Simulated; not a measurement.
# Th2Cl8, r2SCAN: a self-consistent calculation at fixed positions

Program: an electronic-structure code (development build), plane waves with its own PAW datasets. The cell matches entry 4031205 of the Crystallography Open Database, at 0.976 times its volume per atom.

## Input

Lengths are in Å, energies in eV and positions fractional. Keys for the starting density, mixing and convergence are left out.

```yaml
crystal:
  lattice:
    - [-4.210544, 4.210544, 3.710694]
    - [4.210544, -4.210544, 3.710694]
    - [4.210544, 4.210544, -3.710694]
  atoms:
    - { symbol: Th, position: [0.125, 0.875, 0.25] }
    - { symbol: Th, position: [0.875, 0.125, 0.75] }
    - { symbol: Cl, position: [0.356, 0.795, 0.561] }
    - { symbol: Cl, position: [0.795, 0.734, 0.439] }
    - { symbol: Cl, position: [0.734, 0.795, 0.939] }
    - { symbol: Cl, position: [0.795, 0.356, 0.061] }
    - { symbol: Cl, position: [0.644, 0.205, 0.439] }
    - { symbol: Cl, position: [0.205, 0.644, 0.939] }
    - { symbol: Cl, position: [0.266, 0.205, 0.061] }
    - { symbol: Cl, position: [0.205, 0.266, 0.561] }
kpoints:
  mp_grid: { grid: [3, 3, 3], shift: [0.0, 0.0, 0.0] }
magnetization:
  spin_polarized: false
scf:
  occupations: { method: fermi_dirac }
  lower_state_search: "off"
hamiltonian:
  pseudopotentials: { kind: paw }
  xc: r2scan
basis:
  ecutwfc: 500
```

## Result

- Free energy: -35182.2478 eV per cell, -3518.2248 eV per atom (its zero depends on the PAW datasets)
- Energy extrapolated to zero smearing: -35182.2478 eV per cell
- Valence electrons: 80
- k-points at the start of the run: 6
- Spin: not polarised

Electrons near each atom are the smooth valence density's integral over a sphere (radii in Å: Th 1.40, Cl 1.28). The spheres may overlap, only waves up to 11 Å⁻¹ are summed, and the values aren't ionic charges.

| Atom | Electrons |
|---|---|
| Th 1 | 8.44 |
| Th 2 | 8.44 |
| Cl 3 | 6.28 |
| Cl 4 | 6.28 |
| Cl 5 | 6.28 |
| Cl 6 | 6.28 |
| Cl 7 | 6.28 |
| Cl 8 | 6.28 |
| Cl 9 | 6.28 |
| Cl 10 | 6.28 |

Long-wave Fourier components of the smooth valence density, as its integral over the cell times exp(-iG·r), in electrons:

| h k l | d, Å | Re | Im |
|---|---|---|---|
| 0 1 0 | 5.568 | 9.56 | 0.00 |
| 0 1 -1 | 5.568 | -9.56 | 0.00 |
| 1 0 0 | 5.568 | 9.56 | 0.00 |
| 1 0 -1 | 5.568 | 9.56 | 0.00 |
| 1 -1 1 | 4.210 | -17.8 | 0.00 |
| 1 -1 -1 | 4.210 | 17.8 | 0.00 |
| 1 -2 0 | 3.358 | 2.56 | 0.00 |
| 0 1 1 | 3.358 | -2.56 | 0.00 |
| 0 1 -2 | 3.358 | 2.56 | 0.00 |
| 1 0 1 | 3.358 | 2.56 | 0.00 |
| 1 0 -2 | 3.358 | 2.56 | 0.00 |
| 1 -2 1 | 3.358 | 2.56 | 0.00 |
| 2 -1 0 | 3.358 | 2.56 | 0.00 |
| 2 -1 -1 | 3.358 | -2.56 | 0.00 |

This state isn't known to be the ground state.
